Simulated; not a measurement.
# CsCaH3, RPBE: a self-consistent calculation at fixed positions

Program: an electronic-structure code (development build), plane waves with its own PAW datasets. The cell is a known structure type with other elements put in, at an estimated volume. It was generated, and needn't be a real material.

## Input

Lengths are in Å, energies in eV and positions fractional. Keys for the starting density, mixing and convergence are left out.

```yaml
crystal:
  lattice:
    - [4.607711, 0.0, 0.0]
    - [0.0, 4.607711, 0.0]
    - [0.0, 0.0, 4.607711]
  atoms:
    - { symbol: Cs, position: [0.0, 0.0, 0.0] }
    - { symbol: Ca, position: [0.5, 0.5, 0.5] }
    - { symbol: H, position: [0.0, 0.5, 0.5] }
    - { symbol: H, position: [0.5, 0.0, 0.5] }
    - { symbol: H, position: [0.5, 0.5, 0.0] }
kpoints:
  mp_grid: { grid: [4, 4, 4], shift: [0.5, 0.5, 0.5] }
magnetization:
  spin_polarized: false
scf:
  occupations: { method: methfessel_paxton, width: 0.1439 }
  lower_state_search: "off"
hamiltonian:
  pseudopotentials: { kind: paw }
  xc: rpbe
basis:
  ecutwfc: 420
```

## Result

- Free energy: -7551.3171 eV per cell, -1510.2634 eV per atom (its zero depends on the PAW datasets)
- Energy extrapolated to zero smearing: -7551.3171 eV per cell
- Valence electrons: 22
- k-points at the start of the run: 4
- Spin: not polarised

Electrons near each atom are the smooth valence density's integral over a sphere (radii in Å: Cs 1.40, Ca 1.40, H 0.66). The spheres may overlap, only waves up to 11 Å⁻¹ are summed, and the values aren't ionic charges.

| Atom | Electrons |
|---|---|
| Cs 1 | 6.71 |
| Ca 2 | 8.39 |
| H 3 | 0.65 |
| H 4 | 0.65 |
| H 5 | 0.65 |

Long-wave Fourier components of the smooth valence density, as its integral over the cell times exp(-iG·r), in electrons:

| h k l | d, Å | Re | Im |
|---|---|---|---|
| 0 0 1 | 4.608 | -2.96 | 0.00 |
| 0 1 0 | 4.608 | -2.96 | 0.00 |
| 1 0 0 | 4.608 | -2.96 | 0.00 |
| 0 1 1 | 3.258 | 8.58 | 0.00 |
| 0 1 -1 | 3.258 | 8.58 | 0.00 |
| 1 0 1 | 3.258 | 8.58 | 0.00 |
| 1 0 -1 | 3.258 | 8.58 | 0.00 |
| 1 1 0 | 3.258 | 8.58 | 0.00 |
| 1 -1 0 | 3.258 | 8.58 | 0.00 |
| 1 1 1 | 2.660 | -0.55 | 0.00 |
| 1 1 -1 | 2.660 | -0.55 | 0.00 |
| 1 -1 1 | 2.660 | -0.55 | 0.00 |
| 1 -1 -1 | 2.660 | -0.55 | 0.00 |
| 0 0 2 | 2.304 | 7.66 | 0.00 |

This state isn't known to be the ground state.
